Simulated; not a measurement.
# N8Zn4Ge4, a composed functional: a self-consistent calculation at fixed positions

Program: an electronic-structure code (development build), plane waves with its own PAW datasets. The cell is a known structure type with other elements put in, at an estimated volume, with no exact symmetry. It was generated, and needn't be a real material.

## Input

Lengths are in Å, energies in eV and positions fractional. Keys for the starting density, mixing and convergence are left out.

```yaml
crystal:
  lattice:
    - [5.45879204, 2.721e-05, 4.737e-05]
    - [3.225e-05, 6.44598159, 7.357e-05]
    - [4.535e-05, 5.946e-05, 5.19849507]
  atoms:
    - { symbol: "N", position: [0.072472, 0.114573, 0.393898] }
    - { symbol: "N", position: [0.909892, 0.879918, 0.862775] }
    - { symbol: "N", position: [0.406017, 0.60624, 0.867456] }
    - { symbol: "N", position: [0.555046, 0.374897, 0.355945] }
    - { symbol: Zn, position: [0.080032, 0.621443, 0.994744] }
    - { symbol: Zn, position: [0.910929, 0.369794, 0.506896] }
    - { symbol: Zn, position: [0.414967, 0.122005, 0.499652] }
    - { symbol: Zn, position: [0.596756, 0.884738, 0.003488] }
    - { symbol: Ge, position: [0.080265, 0.129724, 0.016257] }
    - { symbol: Ge, position: [0.899328, 0.882096, 0.475407] }
    - { symbol: Ge, position: [0.429226, 0.627972, 0.479789] }
    - { symbol: Ge, position: [0.580264, 0.386812, 0.995235] }
    - { symbol: "N", position: [0.095552, 0.628991, 0.374253] }
    - { symbol: "N", position: [0.887511, 0.373512, 0.887916] }
    - { symbol: "N", position: [0.393733, 0.140138, 0.904516] }
    - { symbol: "N", position: [0.601862, 0.871961, 0.36657] }
kpoints:
  mp_grid: { grid: [4, 3, 4], shift: [0.0, 0.5, 0.0] }
magnetization:
  spin_polarized: false
scf:
  occupations: { method: gaussian, width: 0.1559 }
  lower_state_search: "off"
hamiltonian:
  pseudopotentials: { kind: paw }
  xc: { exchange: { rpbe: 0.14, b88: 0.86 }, correlation: lda }
basis:
  ecutwfc: 420
```

## Result

- Free energy: -33935.8064 eV per cell, -2120.9879 eV per atom (its zero depends on the PAW datasets)
- Energy extrapolated to zero smearing: -33935.8064 eV per cell
- Valence electrons: 144
- k-points at the start of the run: 26
- Spin: not polarised

Electrons near each atom are the smooth valence density's integral over a sphere (radii in Å: N 1.02, Zn 1.40, Ge 1.40). The spheres may overlap, only waves up to 11 Å⁻¹ are summed, and the values aren't ionic charges.

| Atom | Electrons |
|---|---|
| N 1 | 5.11 |
| N 2 | 4.99 |
| N 3 | 5.05 |
| N 4 | 5.08 |
| Zn 5 | 12.16 |
| Zn 6 | 11.91 |
| Zn 7 | 11.97 |
| Zn 8 | 12.18 |
| Ge 9 | 13.77 |
| Ge 10 | 14.21 |
| Ge 11 | 13.81 |
| Ge 12 | 14.37 |
| N 13 | 4.98 |
| N 14 | 5.12 |
| N 15 | 5.07 |
| N 16 | 5.23 |

Long-wave Fourier components of the smooth valence density, as the integral over the cell of the density times exp(-iG·r), in electrons:

| h k l | d, Å | Re | Im |
|---|---|---|---|
| 0 1 0 | 6.446 | -0.03 | -1.05 |
| 1 0 0 | 5.459 | -0.83 | 2.79 |
| 0 0 1 | 5.199 | 0.86 | -4.24 |
| 1 1 0 | 4.166 | 3.68 | 1.24 |
| 1 -1 0 | 4.166 | 7.55 | 2.30 |
| 0 1 1 | 4.047 | -0.42 | -7.15 |
| 0 1 -1 | 4.046 | -3.92 | -2.75 |
| 1 0 1 | 3.765 | 0.26 | -0.07 |
| 1 0 -1 | 3.764 | 0.97 | -1.18 |
| 1 1 1 | 3.251 | 0.22 | -0.80 |
| 1 -1 -1 | 3.251 | -2.09 | -0.88 |
| 1 -1 1 | 3.251 | 1.22 | -6.33 |
| 1 1 -1 | 3.251 | -1.34 | 0.28 |
| 0 2 0 | 3.223 | 3.11 | 0.03 |

This state isn't known to be the ground state.
